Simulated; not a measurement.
# Bi3SePr2Au2, r2SCAN: a self-consistent calculation at fixed positions

Program: an electronic-structure code (development build), plane waves with its own PAW datasets. The cell is a crystal's, with a point defect. It was generated, and needn't be a real material.

## Input

Lengths are in Å, energies in eV and positions fractional. Keys for the starting density, mixing and convergence are left out.

```yaml
crystal:
  lattice:
    - [4.490011, 0.001744, -0.027761]
    - [0.001744, 4.485877, 0.112258]
    - [-0.059253, 0.239607, 9.760854]
  atoms:
    - { symbol: Bi, position: [0.23341, 0.259045, 0.829339] }
    - { symbol: Se, position: [0.755419, 0.743052, 0.201081] }
    - { symbol: Pr, position: [0.71834, 0.744842, 0.772234] }
    - { symbol: Pr, position: [0.247171, 0.248375, 0.239292] }
    - { symbol: Bi, position: [0.748745, 0.220708, 0.490507] }
    - { symbol: Bi, position: [0.251448, 0.761225, 0.489015] }
    - { symbol: Au, position: [0.728571, 0.281885, 0.983829] }
    - { symbol: Au, position: [0.264941, 0.742453, 0.015941] }
kpoints:
  mp_grid: { grid: [4, 4, 2], shift: [0.0, 0.0, 0.0] }
magnetization:
  spin_polarized: false
scf:
  occupations: { method: fermi_dirac }
  lower_state_search: standard
hamiltonian:
  pseudopotentials: { kind: paw }
  xc: r2scan
total_charge: 2
basis:
  ecutwfc: 500
```

## Result

- Free energy: -82967.5623 eV per cell, -10370.9453 eV per atom (its zero depends on the PAW datasets)
- Energy extrapolated to zero smearing: -82967.2856 eV per cell
- Valence electrons: 123
- k-points at the start of the run: 20
- Spin: not polarised

Electrons near each atom are the smooth valence density's integral over a sphere (radii in Å: Bi 1.40, Se 1.40, Pr 1.40, Au 1.40). The spheres may overlap, only waves up to 11 Å⁻¹ are summed, and the values aren't ionic charges.

| Atom | Electrons |
|---|---|
| Bi 1 | 12.96 |
| Se 2 | 14.85 |
| Pr 3 | 10.31 |
| Pr 4 | 10.26 |
| Bi 5 | 12.80 |
| Bi 6 | 12.81 |
| Au 7 | 17.91 |
| Au 8 | 17.82 |

Long-wave Fourier components of the smooth valence density, as its integral over the cell times exp(-iG·r), in electrons:

| h k l | d, Å | Re | Im |
|---|---|---|---|
| 0 0 1 | 9.751 | 21.8 | -4.19 |
| 0 0 2 | 4.876 | 18.4 | 6.11 |
| 1 0 0 | 4.490 | -3.59 | 2.10 |
| 0 1 0 | 4.482 | -2.34 | 2.77 |
| 0 1 1 | 4.151 | 1.87 | -1.06 |
| 1 0 -1 | 4.097 | -5.41 | 0.67 |
| 1 0 1 | 4.059 | 0.12 | -1.76 |
| 0 1 -1 | 3.998 | -15.3 | 0.42 |
| 0 1 2 | 3.384 | 16.5 | -4.47 |
| 1 0 -2 | 3.323 | -9.18 | -4.51 |
| 1 0 2 | 3.283 | 3.72 | -4.42 |
| 0 0 3 | 3.250 | -14.2 | 3.53 |
| 0 1 -2 | 3.221 | -16.0 | -3.81 |
| 1 1 0 | 3.174 | 9.81 | -2.50 |

This state isn't known to be the ground state.
